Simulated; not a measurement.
# GeMn3N, revPBE: a self-consistent calculation at fixed positions

Program: an electronic-structure code (development build), plane waves with its own PAW datasets. The cell is a known structure type with other elements put in, then strained and with its atoms displaced. It was generated, and needn't be a real material.

## Input

Lengths are in Å, energies in eV and positions fractional. Keys for the starting density, mixing and convergence are left out.

```yaml
crystal:
  lattice:
    - [3.850309, -0.009926, 0.004509]
    - [-0.009926, 3.900755, 0.000273]
    - [0.004509, 0.000273, 3.870021]
  atoms:
    - { symbol: Ge, position: [0.021257, 0.979771, 0.018839] }
    - { symbol: Mn, position: [0.993539, 0.472409, 0.511581] }
    - { symbol: Mn, position: [0.492155, 0.001405, 0.475021] }
    - { symbol: Mn, position: [0.508574, 0.454501, 0.99658] }
    - { symbol: "N", position: [0.529381, 0.478025, 0.493731] }
kpoints:
  mp_grid: { grid: [5, 5, 5], shift: [0.0, 0.5, 0.0] }
magnetization:
  spin_polarized: false
scf:
  occupations: { method: gaussian, width: 0.0319 }
  lower_state_search: "off"
hamiltonian:
  pseudopotentials: { kind: paw }
  xc: revpbe
basis:
  ecutwfc: 420
```

## Result

- Free energy: -16390.7528 eV per cell, -3278.1506 eV per atom (its zero depends on the PAW datasets)
- Energy extrapolated to zero smearing: -16390.7502 eV per cell
- Valence electrons: 64
- k-points at the start of the run: 63
- Spin: not polarised

Electrons near each atom are the smooth valence density's integral over a sphere (radii in Å: Ge 1.40, Mn 1.40, N 1.02). The spheres may overlap, only waves up to 11 Å⁻¹ are summed, and the values aren't ionic charges.

| Atom | Electrons |
|---|---|
| Ge 1 | 13.07 |
| Mn 2 | 15.21 |
| Mn 3 | 15.14 |
| Mn 4 | 15.12 |
| N 5 | 5.26 |

Long-wave Fourier components of the smooth valence density, as its integral over the cell times exp(-iG·r), in electrons:

| h k l | d, Å | Re | Im |
|---|---|---|---|
| 0 1 0 | 3.901 | -4.20 | -4.72 |
| 0 0 1 | 3.870 | -4.69 | -2.20 |
| 1 0 0 | 3.850 | -4.80 | -0.20 |
| 0 1 1 | 2.748 | 2.82 | -2.84 |
| 1 -1 0 | 2.747 | 1.41 | -5.96 |
| 0 1 -1 | 2.747 | 2.24 | 4.02 |
| 1 1 0 | 2.733 | 2.30 | -0.44 |
| 1 0 1 | 2.733 | 1.81 | -0.08 |
| 1 0 -1 | 2.726 | 2.29 | -2.28 |
| 1 -1 1 | 2.242 | 29.2 | -4.75 |
| 1 -1 -1 | 2.239 | 30.0 | -4.49 |
| 1 1 1 | 2.234 | 29.8 | 3.94 |
| 1 1 -1 | 2.231 | 29.8 | 4.23 |
| 0 2 0 | 1.950 | 29.1 | 8.57 |

This state isn't known to be the ground state.
